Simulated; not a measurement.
# YF6Zn, PBE: a self-consistent calculation at fixed positions

Program: an electronic-structure code (development build), plane waves with its own PAW datasets. The cell is a known structure type with other elements put in, at an estimated volume. It was generated, and needn't be a real material.

## Input

Lengths are in Å, energies in eV and positions fractional. Keys for the starting density, mixing and convergence are left out.

```yaml
crystal:
  lattice:
    - [2.558972, 4.432267, 0.0]
    - [-2.558972, 4.432267, 0.0]
    - [0.0, -2.954842, 4.633331]
  atoms:
    - { symbol: "Y", position: [0.5, 0.5, 0.5] }
    - { symbol: F, position: [0.239, 0.619, 0.76] }
    - { symbol: F, position: [0.902, 0.239, 0.76] }
    - { symbol: F, position: [0.619, 0.902, 0.76] }
    - { symbol: F, position: [0.761, 0.381, 0.24] }
    - { symbol: F, position: [0.098, 0.761, 0.24] }
    - { symbol: F, position: [0.381, 0.098, 0.24] }
    - { symbol: Zn, position: [0.0, 0.0, 0.0] }
kpoints:
  mp_grid: { grid: [4, 4, 4], shift: [0.0, 0.0, 0.0] }
magnetization:
  spin_polarized: false
scf:
  occupations: { method: fermi_dirac }
  lower_state_search: "off"
hamiltonian:
  pseudopotentials: { kind: paw }
  xc: pbe
basis:
  ecutwfc: 420
```

## Result

- Free energy: -12023.3834 eV per cell, -1502.9229 eV per atom (its zero depends on the PAW datasets)
- Energy extrapolated to zero smearing: -12023.2802 eV per cell
- Valence electrons: 65
- k-points at the start of the run: 14
- Spin: not polarised

Electrons near each atom are the smooth valence density's integral over a sphere (radii in Å: Y 1.40, F 0.96, Zn 1.40). The spheres may overlap, only waves up to 11 Å⁻¹ are summed, and the values aren't ionic charges.

| Atom | Electrons |
|---|---|
| Y 1 | 9.38 |
| F 2 | 6.72 |
| F 3 | 6.72 |
| F 4 | 6.72 |
| F 5 | 6.72 |
| F 6 | 6.72 |
| F 7 | 6.72 |
| Zn 8 | 12.09 |

Long-wave Fourier components of the smooth valence density, as its integral over the cell times exp(-iG·r), in electrons:

| h k l | d, Å | Re | Im |
|---|---|---|---|
| 0 0 1 | 4.633 | 4.72 | 0.00 |
| 1 1 -1 | 4.223 | 4.33 | 0.00 |
| 0 1 0 | 4.223 | 4.33 | 0.00 |
| 1 0 0 | 4.223 | 4.33 | 0.00 |
| 0 1 -1 | 3.737 | 18.8 | 0.00 |
| 1 0 -1 | 3.737 | 18.8 | 0.00 |
| 1 1 0 | 3.737 | 18.8 | 0.00 |
| 0 1 1 | 2.735 | 10.0 | 0.00 |
| 1 0 1 | 2.735 | 10.0 | 0.00 |
| 1 1 -2 | 2.735 | 10.0 | 0.00 |
| 1 2 -1 | 2.559 | -2.47 | 0.00 |
| 1 -1 0 | 2.559 | -2.47 | 0.00 |
| 2 1 -1 | 2.559 | -2.47 | 0.00 |
| 0 1 -2 | 2.355 | 2.19 | 0.00 |

This state isn't known to be the ground state.
